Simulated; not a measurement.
# Cu2Dy2, r2SCAN +U: a self-consistent calculation at fixed positions

Program: an electronic-structure code (development build), plane waves with its own PAW datasets. The cell is strained, with displaced atoms. It was generated, and needn't be a real material.

## Input

Lengths are in Å, energies in eV and positions fractional. Keys for the starting density, mixing and convergence are left out.

```yaml
crystal:
  lattice:
    - [3.479773, -0.004651, -3.480738]
    - [-0.008278, 3.496195, -0.003627]
    - [3.495081, -0.011905, 3.496046]
  atoms:
    - { symbol: Cu, position: [0.993269, 0.994869, 0.019947] }
    - { symbol: Cu, position: [0.498522, 0.971679, 0.492281] }
    - { symbol: Dy, position: [0.023734, 0.500166, 0.495452] }
    - { symbol: Dy, position: [0.510083, 0.478787, 0.002175] }
kpoints:
  mp_grid: { grid: [4, 5, 4], shift: [0.5, 0.5, 0.0] }
magnetization:
  spin_polarized: false
scf:
  occupations: { method: methfessel_paxton, width: 0.0252 }
hamiltonian:
  pseudopotentials: { kind: paw }
  xc: r2scan
  hubbard:
    projectors: all-electron-ortho-atomic
    sites:
      - { species: Cu, l: d, u: 2.92, j: 0.82 }
      - { species: Dy, l: f, u: 5.22, j: 0.97 }
basis:
  ecutwfc: 500
```

## Result

- Free energy: -34486.8755 eV per cell, -8621.7189 eV per atom (its zero depends on the PAW datasets)
- Energy extrapolated to zero smearing: -34486.8755 eV per cell
- Valence electrons: 78
- k-points at the start of the run: 40
- Spin: not polarised

Electrons near each atom are the smooth valence density's integral over a sphere (radii in Å: Cu 1.40, Dy 1.40). The spheres may overlap, only waves up to 11 Å⁻¹ are summed, and the values aren't ionic charges.

| Atom | Electrons |
|---|---|
| Cu 1 | 18.47 |
| Cu 2 | 18.47 |
| Dy 3 | 17.83 |
| Dy 4 | 17.81 |

Eigenvalues of the Hubbard occupation matrices (for one spin):

- Cu 1 3d: 0.97 0.97 0.98 0.98 0.98
- Cu 2 3d: 0.97 0.97 0.98 0.98 0.98
- Dy 3 4f: 0.00 0.01 0.78 1.00 1.00 1.00 1.00
- Dy 4 4f: 0.00 0.01 0.79 1.00 1.00 1.00 1.00

Long-wave Fourier components of the smooth valence density, as its integral over the cell times exp(-iG·r), in electrons:

| h k l | d, Å | Re | Im |
|---|---|---|---|
| 0 0 1 | 4.943 | -0.11 | -3.68 |
| 1 0 0 | 4.922 | -0.16 | -0.84 |
| 0 1 0 | 3.496 | 3.23 | 1.43 |
| 1 0 -1 | 3.488 | 3.33 | 5.15 |
| 1 0 1 | 3.487 | 3.39 | 2.36 |
| 0 1 -1 | 2.861 | 0.07 | -1.75 |
| 1 -1 0 | 2.853 | 0.10 | 1.95 |
| 0 1 1 | 2.848 | 0.38 | -5.66 |
| 1 1 0 | 2.848 | 0.32 | 1.06 |
| 1 -1 1 | 2.475 | 47.5 | -6.65 |
| 1 1 -1 | 2.472 | 47.4 | 3.43 |
| 0 0 2 | 2.472 | 47.6 | -1.67 |
| 1 -1 -1 | 2.467 | 47.1 | -4.91 |
| 1 1 1 | 2.463 | 47.4 | 1.71 |

This state isn't known to be the ground state.
